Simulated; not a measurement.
# Ni4Ge8Tb4, PBE: a self-consistent calculation at fixed positions

Program: an electronic-structure code (development build), plane waves with its own PAW datasets. The cell is a known structure type with other elements put in, then strained and with its atoms displaced. It was generated, and needn't be a real material.

## Input

Lengths are in Å, energies in eV and positions fractional. Keys for the starting density, mixing and convergence are left out.

```yaml
crystal:
  lattice:
    - [-0.015807, -0.015899, 8.5374]
    - [4.127299, -0.002475, -0.00764]
    - [2.066921, 7.730989, -4.286903]
  atoms:
    - { symbol: Ni, position: [0.39937, 0.350506, 0.285371] }
    - { symbol: Ni, position: [0.102958, 0.662713, 0.702975] }
    - { symbol: Ni, position: [0.607396, 0.650162, 0.714897] }
    - { symbol: Ni, position: [0.892597, 0.350958, 0.291778] }
    - { symbol: Ge, position: [0.650103, 0.209526, 0.600717] }
    - { symbol: Ge, position: [0.048797, 0.794841, 0.407356] }
    - { symbol: Ge, position: [0.354664, 0.789833, 0.400747] }
    - { symbol: Ge, position: [0.954682, 0.202365, 0.590516] }
    - { symbol: Ge, position: [0.574927, 0.421643, 0.146132] }
    - { symbol: Ge, position: [0.42648, 0.561459, 0.85667] }
    - { symbol: Tb, position: [0.258012, 0.00281, 0.998088] }
    - { symbol: Tb, position: [0.740667, 0.000812, 0.994379] }
    - { symbol: Ge, position: [0.078562, 0.424312, 0.152155] }
    - { symbol: Ge, position: [0.921329, 0.570669, 0.84837] }
    - { symbol: Tb, position: [0.712379, 0.780655, 0.424877] }
    - { symbol: Tb, position: [0.283515, 0.214924, 0.574197] }
kpoints:
  mp_grid: { grid: [3, 5, 3], shift: [0.5, 0.0, 0.5] }
magnetization:
  spin_polarized: false
scf:
  occupations: { method: fermi_dirac }
  lower_state_search: "off"
hamiltonian:
  pseudopotentials: { kind: paw }
  xc: pbe
basis:
  ecutwfc: 420
```

## Result

- Free energy: -97483.3587 eV per cell, -6092.7099 eV per atom (its zero depends on the PAW datasets)
- Energy extrapolated to zero smearing: -97481.7277 eV per cell
- Valence electrons: 260
- k-points at the start of the run: 23
- Spin: not polarised

Electrons near each atom are the smooth valence density's integral over a sphere (radii in Å: Ni 1.38, Ge 1.40, Tb 1.40). The spheres may overlap, only waves up to 11 Å⁻¹ are summed, and the values aren't ionic charges.

| Atom | Electrons |
|---|---|
| Ni 1 | 17.95 |
| Ni 2 | 18.00 |
| Ni 3 | 17.97 |
| Ni 4 | 17.98 |
| Ge 5 | 13.25 |
| Ge 6 | 13.30 |
| Ge 7 | 13.23 |
| Ge 8 | 13.32 |
| Ge 9 | 13.37 |
| Ge 10 | 13.34 |
| Tb 11 | 16.90 |
| Tb 12 | 16.90 |
| Ge 13 | 13.13 |
| Ge 14 | 13.15 |
| Tb 15 | 17.11 |
| Tb 16 | 17.12 |

Long-wave Fourier components of the smooth valence density, as its integral over the cell times exp(-iG·r), in electrons:

| h k l | d, Å | Re | Im |
|---|---|---|---|
| 0 0 1 | 7.724 | -25.2 | 0.37 |
| 1 0 -1 | 7.484 | -3.41 | -0.54 |
| 1 0 0 | 7.460 | -0.77 | 0.93 |
| 1 0 -2 | 4.417 | 1.57 | 0.11 |
| 1 0 1 | 4.402 | -8.06 | 1.04 |
| 2 0 -1 | 4.269 | -32.9 | 2.56 |
| 0 1 0 | 3.989 | -29.5 | -0.79 |
| 0 1 1 | 3.986 | -29.6 | -0.03 |
| 0 0 2 | 3.862 | -6.12 | 0.78 |
| 2 0 -2 | 3.742 | 4.64 | 0.24 |
| 2 0 0 | 3.730 | 0.63 | -1.30 |
| 1 -1 -1 | 3.721 | -3.92 | -1.19 |
| 1 1 0 | 3.710 | -1.72 | -0.26 |
| 1 -1 -2 | 3.353 | 4.40 | 1.29 |

This state isn't known to be the ground state.
